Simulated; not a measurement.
# Na2H2, a composed functional: a self-consistent calculation at fixed positions

Program: an electronic-structure code (development build), plane waves with its own PAW datasets. The cell is strained, with displaced atoms. It was generated, and needn't be a real material.

## Input

Lengths are in Å, energies in eV and positions fractional. Keys for the starting density, mixing and convergence are left out.

```yaml
crystal:
  lattice:
    - [-2.45518, 4.877271, 2.381042]
    - [2.429307, -0.06344, 2.482047]
    - [2.422049, 2.450162, -0.056182]
  atoms:
    - { symbol: Na, position: [0.002151, 0.994567, 0.010217] }
    - { symbol: Na, position: [0.481837, 0.51189, 0.999488] }
    - { symbol: H, position: [0.264175, 0.758567, 0.482386] }
    - { symbol: H, position: [0.757394, 0.254407, 0.473617] }
kpoints:
  mp_grid: { grid: [2, 4, 4], shift: [0, 0, 0] }
magnetization:
  spin_polarized: false
scf:
  occupations: { method: fermi_dirac }
hamiltonian:
  pseudopotentials: { kind: paw }
  xc: { preset: r2scan0, exx: 0.158 }
basis:
  ecutwfc: 500
```

## Result

The hybrid ran on the mesh above. Its free energy and density were then corrected to a 3×6×6 mesh, by adding the change that an r2SCAN run showed between the two meshes.

- Free energy: -3009.8793 eV per cell, -752.4698 eV per atom (its zero depends on the PAW datasets)
- Valence electrons: 20
- k-points at the start of the run: 20
- Spin: not polarised

Electrons near each atom are the smooth valence density's integral over a sphere (radii in Å: Na 1.40, H 0.66). The spheres may overlap, only waves up to 11 Å⁻¹ are summed, and the values aren't ionic charges.

| Atom | Electrons |
|---|---|
| Na 1 | 8.24 |
| Na 2 | 8.25 |
| H 3 | 0.63 |
| H 4 | 0.62 |

Long-wave Fourier components of the smooth valence density, as its integral over the cell times exp(-iG·r), in electrons:

| h k l | d, Å | Re | Im |
|---|---|---|---|
| 1 0 0 | 5.617 | 0.00 | -0.99 |
| 0 1 0 | 3.022 | 0.04 | 0.73 |
| 1 0 1 | 2.994 | 0.11 | -1.28 |
| 0 1 1 | 2.922 | -0.05 | 0.26 |
| 1 -1 0 | 2.885 | 11.4 | 0.96 |
| 0 0 1 | 2.873 | 11.5 | -0.62 |
| 2 0 0 | 2.808 | 11.3 | 1.51 |
| 1 1 1 | 2.788 | 11.4 | -0.05 |
| 1 1 0 | 2.483 | 13.6 | 0.22 |
| 2 0 1 | 2.458 | 13.3 | 0.85 |
| 1 -1 -1 | 2.432 | 13.3 | 1.00 |
| 1 0 -1 | 2.270 | 0.02 | -0.34 |
| 2 -1 0 | 2.269 | 0.28 | -2.09 |
| 2 1 1 | 2.217 | 0.15 | -1.22 |

This state isn't known to be the ground state.
